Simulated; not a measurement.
# Al, LDA: a self-consistent calculation at fixed positions

Program: an electronic-structure code (development build), plane waves with its own PAW datasets. The cell is a known structure type with other elements put in, then strained and with its atoms displaced. It was generated, and needn't be a real material.

## Input

Lengths are in Å, energies in eV and positions fractional. Keys for the starting density, mixing and convergence are left out.

```yaml
crystal:
  lattice:
    - [-2.14695, 2.039943, 2.084913]
    - [2.134543, -2.043953, 2.076516]
    - [2.135692, 2.032696, -2.088923]
  atoms:
    - { symbol: Al, position: [0.093235, 0.142633, 0.041951] }
kpoints:
  mp_grid: { grid: [6, 6, 6], shift: [0.0, 0.0, 0.5] }
magnetization:
  spin_polarized: false
scf:
  occupations: { method: fermi_dirac }
  lower_state_search: "off"
hamiltonian:
  pseudopotentials: { kind: paw }
  xc: lda
basis:
  ecutwfc: 420
```

## Result

- Free energy: -511.5373 eV per cell, -511.5373 eV per atom (its zero depends on the PAW datasets)
- Energy extrapolated to zero smearing: -511.5252 eV per cell
- Valence electrons: 3
- k-points at the start of the run: 108
- Spin: not polarised

Electrons near each atom are the smooth valence density's integral over a sphere (radii in Å: Al 1.40). The spheres may overlap, only waves up to 11 Å⁻¹ are summed, and the values aren't ionic charges.

| Atom | Electrons |
|---|---|
| Al 1 | 1.53 |

Long-wave Fourier components of the smooth valence density, as its integral over the cell times exp(-iG·r), in electrons:

| h k l | d, Å | Re | Im |
|---|---|---|---|
| 1 0 -1 | 2.989 | 0.38 | -0.13 |
| 0 1 0 | 2.971 | 0.24 | -0.30 |
| 1 -1 0 | 2.955 | 0.35 | 0.11 |
| 0 0 1 | 2.939 | 0.36 | -0.10 |
| 0 1 -1 | 2.913 | 0.28 | -0.21 |
| 1 0 0 | 2.908 | 0.29 | -0.19 |
| 1 -1 -1 | 2.135 | -0.02 | -0.01 |
| 1 1 -1 | 2.081 | -0.01 | 0.04 |
| 1 -1 1 | 2.036 | -0.05 | 0.00 |
| 2 -1 -1 | 1.728 | -0.08 | 0.00 |
| 1 0 -2 | 1.722 | -0.08 | 0.00 |
| 1 -2 0 | 1.722 | -0.03 | -0.08 |
| 0 1 1 | 1.714 | -0.03 | 0.08 |
| 2 0 -1 | 1.703 | -0.05 | 0.07 |

This state isn't known to be the ground state.
